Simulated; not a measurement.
# OH2, LC-ωPBE: a self-consistent calculation at fixed positions

Program: an electronic-structure code (development build), plane waves with its own PAW datasets. The system is an isolated atom, molecule or cluster in a periodic box.

## Input

Lengths are in Å, energies in eV and positions fractional. Keys for the starting density, mixing and convergence are left out.

```yaml
crystal:
  lattice:
    - [10.385281, 0.0, 0.0]
    - [0.0, 9.564961, 0.0]
    - [0.0, 0.0, 9.323917]
  atoms:
    - { symbol: O, position: [0.491172983, 0.533802991, 0.521750739] }
    - { symbol: H, position: [0.570627294, 0.483076243, 0.514926104] }
    - { symbol: H, position: [0.429372706, 0.466197009, 0.478249261] }
kpoints:
  mp_grid: { grid: [1, 1, 1], shift: [0, 0, 0] }
magnetization:
  spin_polarized: false
scf:
  occupations: { method: fixed }
hamiltonian:
  pseudopotentials: { kind: paw }
  xc: lc_wpbe
basis:
  ecutwfc: 420
```

## Result

- Free energy: -600.3410 eV per cell, -200.1137 eV per atom (its zero depends on the PAW datasets)
- Valence electrons: 8
- k-points at the start of the run: 1
- Spin: not polarised

Electrons near each atom are the smooth valence density's integral over a sphere (radii in Å: O 0.95, H 0.66). The spheres may overlap, only waves up to 11 Å⁻¹ are summed, and the values aren't ionic charges.

| Atom | Electrons |
|---|---|
| O 1 | 5.95 |
| H 2 | 1.08 |
| H 3 | 0.98 |

Long-wave Fourier components of the smooth valence density, as its integral over the cell times exp(-iG·r), in electrons:

| h k l | d, Å | Re | Im |
|---|---|---|---|
| 1 0 0 | 10.385 | -7.63 | -0.36 |
| 0 1 0 | 9.565 | -7.53 | 1.15 |
| 0 0 1 | 9.324 | -7.59 | 0.84 |
| 1 1 0 | 7.036 | 7.23 | -0.79 |
| 1 -1 0 | 7.036 | 7.13 | 1.46 |
| 1 0 1 | 6.938 | 7.24 | -0.48 |
| 1 0 -1 | 6.938 | 7.23 | 1.15 |
| 0 1 1 | 6.677 | 6.98 | -1.88 |
| 0 1 -1 | 6.677 | 7.31 | -0.29 |
| 1 1 1 | 5.616 | -6.71 | 1.54 |
| 1 1 -1 | 5.616 | -7.02 | -0.04 |
| 1 -1 1 | 5.616 | -6.94 | -0.63 |
| 1 -1 -1 | 5.616 | -6.61 | -2.13 |
| 2 0 0 | 5.193 | 6.63 | 0.65 |

This state isn't known to be the ground state.
